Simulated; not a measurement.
# Cu4CdYb, PBE: a self-consistent calculation at fixed positions

Program: an electronic-structure code (development build), plane waves with its own PAW datasets. The cell is a slab in vacuum. It was generated, and needn't be a real material.

## Input

Lengths are in Å, energies in eV and positions fractional. Keys for the starting density, mixing and convergence are left out.

```yaml
crystal:
  lattice:
    - [5.174229, 0.0, 0.0]
    - [2.485799, -4.459191, 0.0]
    - [0.0, 0.0, 16.025721]
  atoms:
    - { symbol: Cu, position: [0.454437, 0.441323, 0.042207], spin: 1.0 }
    - { symbol: Cu, position: [0.96887, 0.406004, 0.051995], spin: 1.0 }
    - { symbol: Cu, position: [0.407932, 0.980156, 0.055273], spin: 1.0 }
    - { symbol: Cu, position: [0.596027, 0.613037, 0.174482], spin: 1.0 }
    - { symbol: Cd, position: [0.292068, 0.262969, 0.209726] }
    - { symbol: Yb, position: [0.931309, 0.894712, 0.144723], spin: 1.0 }
kpoints:
  mp_grid: { grid: [4, 4, 1], shift: [0.5, 0.5, 0.0] }
magnetization:
  spin_polarized: true
scf:
  occupations: { method: fermi_dirac }
  lower_state_search: "off"
hamiltonian:
  pseudopotentials: { kind: paw }
  xc: pbe
basis:
  ecutwfc: 420
```

## Result

- Free energy: -48547.7508 eV per cell, -8091.2918 eV per atom (its zero depends on the PAW datasets)
- Energy extrapolated to zero smearing: -48547.6649 eV per cell
- Valence electrons: 120
- k-points at the start of the run: 8
- Spin: collinear, with every site's spin moment under 0.01 μB

Electrons near each atom are the smooth valence density's integral over a sphere (radii in Å: Cu 1.40, Cd 1.40, Yb 1.40). The spheres may overlap, only waves up to 11 Å⁻¹ are summed, and the values aren't ionic charges.

| Atom | Electrons |
|---|---|
| Cu 1 | 18.41 |
| Cu 2 | 18.50 |
| Cu 3 | 18.54 |
| Cu 4 | 18.44 |
| Cd 5 | 18.73 |
| Yb 6 | 22.05 |

Long-wave Fourier components of the smooth valence density, as its integral over the cell times exp(-iG·r), in electrons:

| h k l | d, Å | Re | Im |
|---|---|---|---|
| 0 0 1 | 16.026 | 81.6 | -71.7 |
| 0 0 2 | 8.013 | 11.7 | -77.5 |
| 0 0 3 | 5.342 | -17.7 | -35.0 |
| 1 0 0 | 4.519 | -13.8 | -8.79 |
| 0 1 0 | 4.459 | -11.4 | -6.61 |
| 1 1 0 | 4.431 | -13.5 | -5.56 |
| 1 0 1 | 4.350 | -13.1 | 1.41 |
| 1 0 -1 | 4.350 | -5.71 | -10.7 |
| 0 1 1 | 4.296 | -9.51 | -1.03 |
| 0 1 -1 | 4.296 | -8.62 | -7.62 |
| 1 1 1 | 4.271 | -6.82 | 1.88 |
| 1 1 -1 | 4.271 | -6.58 | -15.3 |
| 0 0 4 | 4.006 | 1.31 | -8.05 |
| 1 0 2 | 3.937 | -2.29 | 0.85 |

This state isn't known to be the ground state.
